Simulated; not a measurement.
# O3BaZr, a composed functional: a self-consistent calculation at fixed positions

Program: an electronic-structure code (development build), plane waves with its own PAW datasets. The cell matches entry 1538369 of the Crystallography Open Database, at 0.982 times its volume per atom.

## Input

Lengths are in Å, energies in eV and positions fractional. Keys for the starting density, mixing and convergence are left out.

```yaml
crystal:
  lattice:
    - [4.155834, 0.0, 0.0]
    - [0.0, 4.155834, 0.0]
    - [0.0, 0.0, 4.155834]
  atoms:
    - { symbol: O, position: [0.0, 0.5, 0.5] }
    - { symbol: O, position: [0.5, 0.0, 0.5] }
    - { symbol: O, position: [0.5, 0.5, 0.0] }
    - { symbol: Ba, position: [0.0, 0.0, 0.0] }
    - { symbol: Zr, position: [0.5, 0.5, 0.5] }
kpoints:
  mp_grid: { grid: [3, 3, 3], shift: [0, 0, 0] }
magnetization:
  spin_polarized: false
scf:
  occupations: { method: fermi_dirac, width: 0.0123 }
hamiltonian:
  pseudopotentials: { kind: paw }
  xc: { preset: r2scan0, exx: 0.081 }
basis:
  ecutwfc: 500
```

## Result

The hybrid ran on the mesh above. Its free energy and density were then corrected to a 4×4×4 mesh, by adding the change that an r2SCAN run showed between the two meshes.

- Free energy: -11874.8514 eV per cell, -2374.9703 eV per atom (its zero depends on the PAW datasets)
- Valence electrons: 40
- k-points at the start of the run: 4
- Spin: not polarised

Electrons near each atom are the smooth valence density's integral over a sphere (radii in Å: O 0.95, Ba 1.40, Zr 1.40). The spheres may overlap, only waves up to 11 Å⁻¹ are summed, and the values aren't ionic charges.

| Atom | Electrons |
|---|---|
| O 1 | 5.79 |
| O 2 | 5.79 |
| O 3 | 5.79 |
| Ba 4 | 7.36 |
| Zr 5 | 10.50 |

Long-wave Fourier components of the smooth valence density, as its integral over the cell times exp(-iG·r), in electrons:

| h k l | d, Å | Re | Im |
|---|---|---|---|
| 0 0 1 | 4.156 | -7.71 | 0.00 |
| 0 1 0 | 4.156 | -7.71 | 0.00 |
| 1 0 0 | 4.156 | -7.71 | 0.00 |
| 0 1 1 | 2.939 | 4.46 | 0.00 |
| 0 1 -1 | 2.939 | 4.46 | 0.00 |
| 1 0 1 | 2.939 | 4.46 | 0.00 |
| 1 0 -1 | 2.939 | 4.46 | 0.00 |
| 1 1 0 | 2.939 | 4.46 | 0.00 |
| 1 -1 0 | 2.939 | 4.46 | 0.00 |
| 1 1 1 | 2.399 | 9.11 | 0.00 |
| 1 1 -1 | 2.399 | 9.11 | 0.00 |
| 1 -1 1 | 2.399 | 9.11 | 0.00 |
| 1 -1 -1 | 2.399 | 9.11 | 0.00 |
| 0 0 2 | 2.078 | 14.3 | 0.00 |

This state isn't known to be the ground state.
